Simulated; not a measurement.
# Th2H4, a composed functional: a self-consistent calculation at fixed positions

Program: an electronic-structure code (development build), plane waves with its own PAW datasets. The cell is strained, with displaced atoms. It was generated, and needn't be a real material.

## Input

Lengths are in Å, energies in eV and positions fractional. Keys for the starting density, mixing and convergence are left out.

```yaml
crystal:
  lattice:
    - [-4.079344, 0.033951, 5.037741]
    - [2.041677, -2.003696, 2.506668]
    - [2.054383, 2.06306, 2.544699]
  atoms:
    - { symbol: Th, position: [0.991527, 0.981793, 0.015723] }
    - { symbol: Th, position: [0.507255, 0.502616, 0.510015] }
    - { symbol: H, position: [0.108898, 0.637688, 0.631243] }
    - { symbol: H, position: [0.619444, 0.146063, 0.142816] }
    - { symbol: H, position: [0.371303, 0.896578, 0.907435] }
    - { symbol: H, position: [0.885512, 0.369609, 0.34745] }
kpoints:
  mp_grid: { grid: [2, 3, 3], shift: [0, 0, 0] }
magnetization:
  spin_polarized: false
scf:
  occupations: { method: fermi_dirac }
hamiltonian:
  pseudopotentials: { kind: paw }
  xc:
    exchange: pbe
    correlation: pbe
    exx: { coeff: 0.27, omega: 0.32 }
basis:
  ecutwfc: 420
```

## Result

The hybrid ran on the mesh above. Its free energy and density were then corrected to a 3×5×5 mesh, by adding the change that a PBE run showed between the two meshes.

- Free energy: -26539.2443 eV per cell, -4423.2074 eV per atom (its zero depends on the PAW datasets)
- Valence electrons: 28
- k-points at the start of the run: 10
- Spin: not polarised

Electrons near each atom are the smooth valence density's integral over a sphere (radii in Å: Th 1.40, H 0.66). The spheres may overlap, only waves up to 11 Å⁻¹ are summed, and the values aren't ionic charges.

| Atom | Electrons |
|---|---|
| Th 1 | 8.48 |
| Th 2 | 8.45 |
| H 3 | 0.68 |
| H 4 | 0.70 |
| H 5 | 0.68 |
| H 6 | 0.70 |

Long-wave Fourier components of the smooth valence density, as its integral over the cell times exp(-iG·r), in electrons:

| h k l | d, Å | Re | Im |
|---|---|---|---|
| 1 0 0 | 6.341 | 0.10 | 0.89 |
| 0 0 1 | 3.452 | 0.16 | -0.44 |
| 0 1 0 | 3.401 | 0.04 | 0.50 |
| 1 0 1 | 3.195 | 8.25 | -0.64 |
| 0 1 1 | 3.181 | 8.06 | -0.29 |
| 2 0 0 | 3.171 | 8.43 | 0.07 |
| 1 1 0 | 3.137 | 7.88 | 0.43 |
| 1 1 1 | 3.113 | -0.15 | 0.43 |
| 1 0 -1 | 2.892 | 4.23 | 0.40 |
| 1 -1 0 | 2.874 | 4.15 | -0.61 |
| 1 -1 -1 | 2.633 | -0.25 | -0.31 |
| 2 1 1 | 2.522 | 2.55 | 0.08 |
| 2 0 1 | 2.486 | 0.04 | 0.56 |
| 2 1 0 | 2.451 | -0.13 | 0.80 |

This state isn't known to be the ground state.
